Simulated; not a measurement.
# Mg6Ir2, PBE +U with spin-orbit coupling: a self-consistent calculation at fixed positions

Program: an electronic-structure code (development build), plane waves with its own PAW datasets. The cell is strained, with displaced atoms. It was generated, and needn't be a real material.

## Input

Lengths are in Å, energies in eV and positions fractional. Keys for the starting density, mixing and convergence are left out.

```yaml
crystal:
  lattice:
    - [4.315871, 0.067048, 0.069949]
    - [-2.09987, 3.872345, -0.057948]
    - [0.126536, -0.047988, 8.332721]
  atoms:
    - { symbol: Mg, position: [0.372415, 0.745904, 0.53849] }
    - { symbol: Mg, position: [0.644975, 0.360251, 0.05474] }
    - { symbol: Mg, position: [0.322867, 0.636802, 0.938095] }
    - { symbol: Mg, position: [0.683807, 0.371241, 0.412693] }
    - { symbol: Mg, position: [0.002745, 0.008202, 0.254679] }
    - { symbol: Mg, position: [0.969237, 0.020466, 0.744635] }
    - { symbol: Ir, position: [0.365232, 0.703162, 0.277951], spin: 1, spin_axis: [0.01518, -0.00576, 0.99987] }
    - { symbol: Ir, position: [0.62041, 0.311043, 0.769645], spin: 1, spin_axis: [0.01518, -0.00576, 0.99987] }
kpoints:
  mp_grid: { grid: [5, 5, 2], shift: [0.0, 0.5, 0.0] }
magnetization:
  noncollinear: true
  spin_orbit: true
scf:
  occupations: { method: fermi_dirac }
hamiltonian:
  pseudopotentials: { kind: paw_fr }
  xc: pbe
  hubbard:
    projectors: all-electron-ortho-atomic
    sites: [{ species: Ir, l: d, u_eff: 2.77 }]
basis:
  ecutwfc: 420
```

## Result

- Free energy: -35474.7036 eV per cell, -4434.3379 eV per atom (its zero depends on the PAW datasets)
- Energy extrapolated to zero smearing: -35474.6521 eV per cell
- Valence electrons: 94
- k-points at the start of the run: 50
- Spin: spinor wavefunctions, with every site's spin moment under 0.01 μB

Electrons near each atom are the smooth valence density's integral over a sphere (radii in Å: Mg 1.40, Ir 1.40). The spheres may overlap, only waves up to 11 Å⁻¹ are summed, and the values aren't ionic charges.

| Atom | Electrons |
|---|---|
| Mg 1 | 9.55 |
| Mg 2 | 9.30 |
| Mg 3 | 9.13 |
| Mg 4 | 9.19 |
| Mg 5 | 9.38 |
| Mg 6 | 9.36 |
| Ir 7 | 16.31 |
| Ir 8 | 16.17 |

Eigenvalues of the Hubbard occupation matrices (spin and orbital together):

- Ir 7 5d: 0.88 0.88 0.89 0.89 0.90 0.90 0.93 0.93 0.94 0.94
- Ir 8 5d: 0.87 0.87 0.88 0.88 0.89 0.89 0.93 0.93 0.93 0.93

Long-wave Fourier components of the smooth valence density, as its integral over the cell times exp(-iG·r), in electrons:

| h k l | d, Å | Re | Im |
|---|---|---|---|
| 0 0 1 | 8.329 | -1.02 | -2.13 |
| 0 0 2 | 4.165 | -18.0 | 11.7 |
| 0 1 0 | 3.904 | -8.39 | 1.02 |
| 1 0 0 | 3.825 | -18.5 | 1.31 |
| 1 -1 0 | 3.727 | -8.74 | -0.29 |
| 0 1 -1 | 3.552 | -18.4 | -7.58 |
| 0 1 1 | 3.518 | 8.44 | -4.72 |
| 1 0 1 | 3.506 | -8.32 | 0.90 |
| 1 0 -1 | 3.447 | 8.35 | 1.47 |
| 1 -1 1 | 3.445 | 11.4 | -1.88 |
| 1 -1 -1 | 3.361 | -4.24 | -3.89 |
| 0 1 -2 | 2.866 | -16.4 | 11.2 |
| 1 0 2 | 2.849 | -11.4 | -6.24 |
| 0 1 2 | 2.831 | -17.2 | -1.71 |

This state isn't known to be the ground state.
